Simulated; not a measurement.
# CuC2N2S2, PBE: a self-consistent calculation at fixed positions

Program: an electronic-structure code (development build), plane waves with its own PAW datasets. The cell is a slab in vacuum. It was generated, and needn't be a real material.

## Input

Lengths are in Å, energies in eV and positions fractional. Keys for the starting density, mixing and convergence are left out.

```yaml
crystal:
  lattice:
    - [6.0462, 0.0, 0.0]
    - [0.35447, 3.903945, 0.0]
    - [0.0, 0.0, 20.6689971]
  atoms:
    - { symbol: Cu, position: [0.090611, 0.359198, 0.59243364] }
    - { symbol: C, position: [0.847385, 0.369196, 0.47887442] }
    - { symbol: C, position: [0.255763, 0.94473, 0.4664542] }
    - { symbol: "N", position: [0.192909, 0.903168, 0.41240749] }
    - { symbol: "N", position: [0.971572, 0.372864, 0.52643127] }
    - { symbol: S, position: [0.747856, 0.376341, 0.40756636] }
    - { symbol: S, position: [0.3752, 0.942005, 0.53252366] }
kpoints:
  mp_grid: { grid: [3, 5, 1], shift: [0.0, 0.0, 0.0] }
magnetization:
  spin_polarized: false
scf:
  occupations: { method: fermi_dirac }
hamiltonian:
  pseudopotentials: { kind: paw }
  xc: pbe
basis:
  ecutwfc: 420
efield:
  axis: 3
  dipole_correction: true
```

## Result

- Free energy: -9692.5438 eV per cell, -1384.6491 eV per atom (its zero depends on the PAW datasets)
- Energy extrapolated to zero smearing: -9692.4561 eV per cell
- Valence electrons: 49
- k-points at the start of the run: 8
- Spin: not polarised

Electrons near each atom are the smooth valence density's integral over a sphere (radii in Å: Cu 1.40, C 1.06, N 1.02, S 1.32). The spheres may overlap, only waves up to 11 Å⁻¹ are summed, and the values aren't ionic charges.

| Atom | Electrons |
|---|---|
| Cu 1 | 19.24 |
| C 2 | 4.67 |
| C 3 | 4.94 |
| N 4 | 5.13 |
| N 5 | 5.64 |
| S 6 | 5.55 |
| S 7 | 5.77 |

Long-wave Fourier components of the smooth valence density, as the integral over the cell of the density times exp(-iG·r), in electrons:

| h k l | d, Å | Re | Im |
|---|---|---|---|
| 0 0 1 | 20.669 | -43.4 | 5.08 |
| 0 0 2 | 10.335 | 28.6 | -8.67 |
| 0 0 3 | 6.890 | -10.2 | 9.68 |
| 1 0 0 | 6.021 | 19.2 | -12.2 |
| 1 0 1 | 5.781 | -10.9 | 17.6 |
| 1 0 -1 | 5.781 | -22.0 | 3.58 |
| 1 0 2 | 5.203 | 0.16 | -17.8 |
| 1 0 -2 | 5.203 | 18.3 | 5.20 |
| 0 0 4 | 5.167 | -5.85 | -7.81 |
| 1 0 3 | 4.534 | 9.12 | 12.8 |
| 1 0 -3 | 4.534 | -9.62 | -11.4 |
| 0 0 5 | 4.134 | 14.9 | 3.64 |
| 1 0 4 | 3.921 | -14.0 | -4.13 |
| 1 0 -4 | 3.921 | -0.82 | 13.2 |

This state isn't known to be the ground state.
